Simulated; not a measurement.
# Nb6S6C3, a composed functional: a self-consistent calculation at fixed positions

Program: an electronic-structure code (development build), plane waves with its own PAW datasets. The cell is a slab in vacuum. It was generated, and needn't be a real material.

## Input

Lengths are in Å, energies in eV and positions fractional. Keys for the starting density, mixing and convergence are left out.

```yaml
crystal:
  lattice:
    - [5.544052, 0.0, 0.0]
    - [-2.725802, -8.601766, 0.0]
    - [0.0, 0.0, 16.367461]
  atoms:
    - { symbol: Nb, position: [0.858168, 0.133343, 0.040882] }
    - { symbol: Nb, position: [0.327434, 0.096809, 0.133293] }
    - { symbol: Nb, position: [0.819297, 0.062331, 0.228414] }
    - { symbol: Nb, position: [0.376552, 0.859542, 0.012999] }
    - { symbol: Nb, position: [0.876465, 0.827007, 0.109898] }
    - { symbol: Nb, position: [0.371961, 0.796493, 0.197187] }
    - { symbol: S, position: [0.099881, 0.638753, 0.082541] }
    - { symbol: S, position: [0.581141, 0.605318, 0.185872] }
    - { symbol: S, position: [0.082604, 0.565552, 0.281743] }
    - { symbol: S, position: [0.597423, 0.306398, 0.049536] }
    - { symbol: S, position: [0.111545, 0.281677, 0.151945] }
    - { symbol: S, position: [0.575833, 0.235113, 0.243876] }
    - { symbol: C, position: [0.098768, 0.991051, 0.025974] }
    - { symbol: C, position: [0.59857, 0.956394, 0.115341] }
    - { symbol: C, position: [0.07936, 0.926329, 0.217532] }
kpoints:
  mp_grid: { grid: [4, 2, 1], shift: [0.5, 0.0, 0.0] }
magnetization:
  spin_polarized: false
scf:
  occupations: { method: fermi_dirac }
  lower_state_search: "off"
hamiltonian:
  pseudopotentials: { kind: paw }
  xc: { exchange: { pbe: 0.68, b88: 0.32 }, correlation: lyp }
basis:
  ecutwfc: 420
```

## Result

- Free energy: -33511.0123 eV per cell, -2234.0675 eV per atom (its zero depends on the PAW datasets)
- Energy extrapolated to zero smearing: -33510.8747 eV per cell
- Valence electrons: 126
- k-points at the start of the run: 4
- Spin: not polarised

Electrons near each atom are the smooth valence density's integral over a sphere (radii in Å: Nb 1.40, S 1.32, C 1.06). The spheres may overlap, only waves up to 11 Å⁻¹ are summed, and the values aren't ionic charges.

| Atom | Electrons |
|---|---|
| Nb 1 | 11.50 |
| Nb 2 | 11.76 |
| Nb 3 | 11.46 |
| Nb 4 | 11.47 |
| Nb 5 | 11.72 |
| Nb 6 | 11.52 |
| S 7 | 5.43 |
| S 8 | 5.31 |
| S 9 | 5.01 |
| S 10 | 5.35 |
| S 11 | 5.46 |
| S 12 | 5.39 |
| C 13 | 3.86 |
| C 14 | 4.15 |
| C 15 | 3.80 |

Long-wave Fourier components of the smooth valence density, as its integral over the cell times exp(-iG·r), in electrons:

| h k l | d, Å | Re | Im |
|---|---|---|---|
| 0 0 1 | 16.367 | 71.8 | -79.8 |
| 0 1 0 | 8.602 | 40.1 | 7.53 |
| 0 0 2 | 8.184 | -5.95 | -62.7 |
| 0 1 1 | 7.614 | 33.6 | -16.9 |
| 0 1 -1 | 7.614 | 24.1 | 26.1 |
| 0 1 2 | 5.929 | 10.3 | -24.3 |
| 0 1 -2 | 5.929 | 1.01 | 22.3 |
| 0 0 3 | 5.456 | -13.6 | -11.3 |
| 1 0 0 | 5.285 | 1.17 | -1.76 |
| 1 -1 0 | 5.269 | -12.7 | 5.55 |
| 1 0 1 | 5.029 | -0.12 | -2.70 |
| 1 0 -1 | 5.029 | 0.25 | -1.01 |
| 1 -1 1 | 5.015 | -0.99 | 5.65 |
| 1 -1 -1 | 5.015 | -10.2 | -4.15 |

This state isn't known to be the ground state.
